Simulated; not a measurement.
# I2Tm2O2, a composed functional: a self-consistent calculation at fixed positions

Program: an electronic-structure code (development build), plane waves with its own PAW datasets. The cell is disordered. It was generated, and needn't be a real material.

## Input

Lengths are in Å, energies in eV and positions fractional. Keys for the starting density, mixing and convergence are left out.

```yaml
crystal:
  lattice:
    - [5.484879, 0.370894, -0.45546]
    - [0.711305, 5.425554, 0.088501]
    - [0.101973, -0.874608, 5.235438]
  atoms:
    - { symbol: I, position: [0.456826, 0.971652, 0.2439] }
    - { symbol: I, position: [0.59897, 0.492408, 0.925046] }
    - { symbol: Tm, position: [0.181252, 0.533965, 0.416965] }
    - { symbol: Tm, position: [0.939696, 0.947772, 0.943693] }
    - { symbol: O, position: [0.155363, 0.361893, 0.899086] }
    - { symbol: O, position: [0.559925, 0.789516, 0.625493] }
kpoints:
  mp_grid: { grid: [4, 4, 4], shift: [0.5, 0.0, 0.0] }
magnetization:
  spin_polarized: false
scf:
  occupations: { method: fermi_dirac }
  lower_state_search: "off"
hamiltonian:
  pseudopotentials: { kind: paw }
  xc: { exchange: { slater: 0.17, rpbe: 0.83 }, correlation: pbesol }
basis:
  ecutwfc: 420
```

## Result

- Free energy: -41883.9631 eV per cell, -6980.6605 eV per atom (its zero depends on the PAW datasets)
- Energy extrapolated to zero smearing: -41883.5616 eV per cell
- Valence electrons: 92
- k-points at the start of the run: 32
- Spin: not polarised

Electrons near each atom are the smooth valence density's integral over a sphere (radii in Å: I 1.40, Tm 1.40, O 0.95). The spheres may overlap, only waves up to 11 Å⁻¹ are summed, and the values aren't ionic charges.

| Atom | Electrons |
|---|---|
| I 1 | 15.15 |
| I 2 | 15.09 |
| Tm 3 | 20.73 |
| Tm 4 | 20.77 |
| O 5 | 5.41 |
| O 6 | 5.44 |

Long-wave Fourier components of the smooth valence density, as its integral over the cell times exp(-iG·r), in electrons:

| h k l | d, Å | Re | Im |
|---|---|---|---|
| 1 0 0 | 5.405 | -0.57 | -8.84 |
| 0 1 0 | 5.320 | -3.11 | 13.4 |
| 0 0 1 | 5.247 | 15.1 | -3.30 |
| 1 1 0 | 4.203 | 0.78 | 13.8 |
| 0 1 -1 | 4.013 | 15.9 | -0.87 |
| 1 0 -1 | 3.856 | 21.2 | 14.1 |
| 1 0 1 | 3.680 | -9.70 | 28.5 |
| 1 1 -1 | 3.534 | 16.8 | -22.6 |
| 0 1 1 | 3.509 | 17.7 | -8.16 |
| 1 -1 0 | 3.481 | 6.28 | 15.8 |
| 1 1 1 | 3.075 | 24.6 | 8.51 |
| 1 -1 1 | 2.981 | 32.3 | 9.39 |
| 1 -1 -1 | 2.827 | 27.0 | -38.5 |
| 2 0 0 | 2.703 | 13.1 | -11.8 |

This state isn't known to be the ground state.
